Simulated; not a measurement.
# Sr2In2Br4, RPBE: a self-consistent calculation at fixed positions

Program: an electronic-structure code (development build), plane waves with its own PAW datasets. The cell is a known structure type with other elements put in, then strained and with its atoms displaced. It was generated, and needn't be a real material.

## Input

Lengths are in Å, energies in eV and positions fractional. Keys for the starting density, mixing and convergence are left out.

```yaml
crystal:
  lattice:
    - [-4.229574, 4.246142, 3.5998]
    - [4.279836, -4.233253, 3.643748]
    - [4.256789, 4.260469, -3.584645]
  atoms:
    - { symbol: Sr, position: [0.212796, 0.230995, 0.990516] }
    - { symbol: Sr, position: [0.751573, 0.751801, 0.998026] }
    - { symbol: In, position: [0.692535, 0.206695, 0.484421] }
    - { symbol: In, position: [0.325827, 0.810688, 0.55387] }
    - { symbol: Br, position: [0.156404, 0.343176, 0.485091] }
    - { symbol: Br, position: [0.291739, 0.810019, 0.144699] }
    - { symbol: Br, position: [0.858133, 0.73415, 0.513973] }
    - { symbol: Br, position: [0.686624, 0.211871, 0.853891] }
kpoints:
  mp_grid: { grid: [3, 3, 3], shift: [0.0, 0.5, 0.5] }
magnetization:
  spin_polarized: false
scf:
  occupations: { method: fermi_dirac }
  lower_state_search: "off"
hamiltonian:
  pseudopotentials: { kind: paw }
  xc: rpbe
basis:
  ecutwfc: 420
```

## Result

- Free energy: -29476.2573 eV per cell, -3684.5322 eV per atom (its zero depends on the PAW datasets)
- Energy extrapolated to zero smearing: -29476.1872 eV per cell
- Valence electrons: 74
- k-points at the start of the run: 14
- Spin: not polarised

Electrons near each atom are the smooth valence density's integral over a sphere (radii in Å: Sr 1.40, In 1.40, Br 1.40). The spheres may overlap, only waves up to 11 Å⁻¹ are summed, and the values aren't ionic charges.

| Atom | Electrons |
|---|---|
| Sr 1 | 8.00 |
| Sr 2 | 8.00 |
| In 3 | 11.52 |
| In 4 | 11.56 |
| Br 5 | 6.10 |
| Br 6 | 6.15 |
| Br 7 | 6.07 |
| Br 8 | 6.25 |

Long-wave Fourier components of the smooth valence density, as its integral over the cell times exp(-iG·r), in electrons:

| h k l | d, Å | Re | Im |
|---|---|---|---|
| 0 0 1 | 6.045 | -10.4 | 3.12 |
| 1 -1 0 | 6.006 | -11.4 | 0.65 |
| 0 1 0 | 5.561 | 7.55 | 0.39 |
| 1 0 0 | 5.524 | -3.96 | 0.19 |
| 0 1 -1 | 5.505 | -3.37 | -0.79 |
| 1 0 -1 | 5.485 | 6.01 | 0.98 |
| 1 -1 -1 | 4.268 | 20.4 | 0.60 |
| 1 -1 1 | 4.253 | 21.2 | -2.67 |
| 1 1 -1 | 3.622 | -11.0 | -3.72 |
| 0 1 1 | 3.402 | 0.61 | 0.77 |
| 1 0 1 | 3.389 | 0.05 | -1.84 |
| 1 -2 0 | 3.384 | -11.8 | -3.45 |
| 1 -2 1 | 3.367 | 10.2 | 3.79 |
| 0 1 -2 | 3.364 | -12.0 | 1.05 |

This state isn't known to be the ground state.
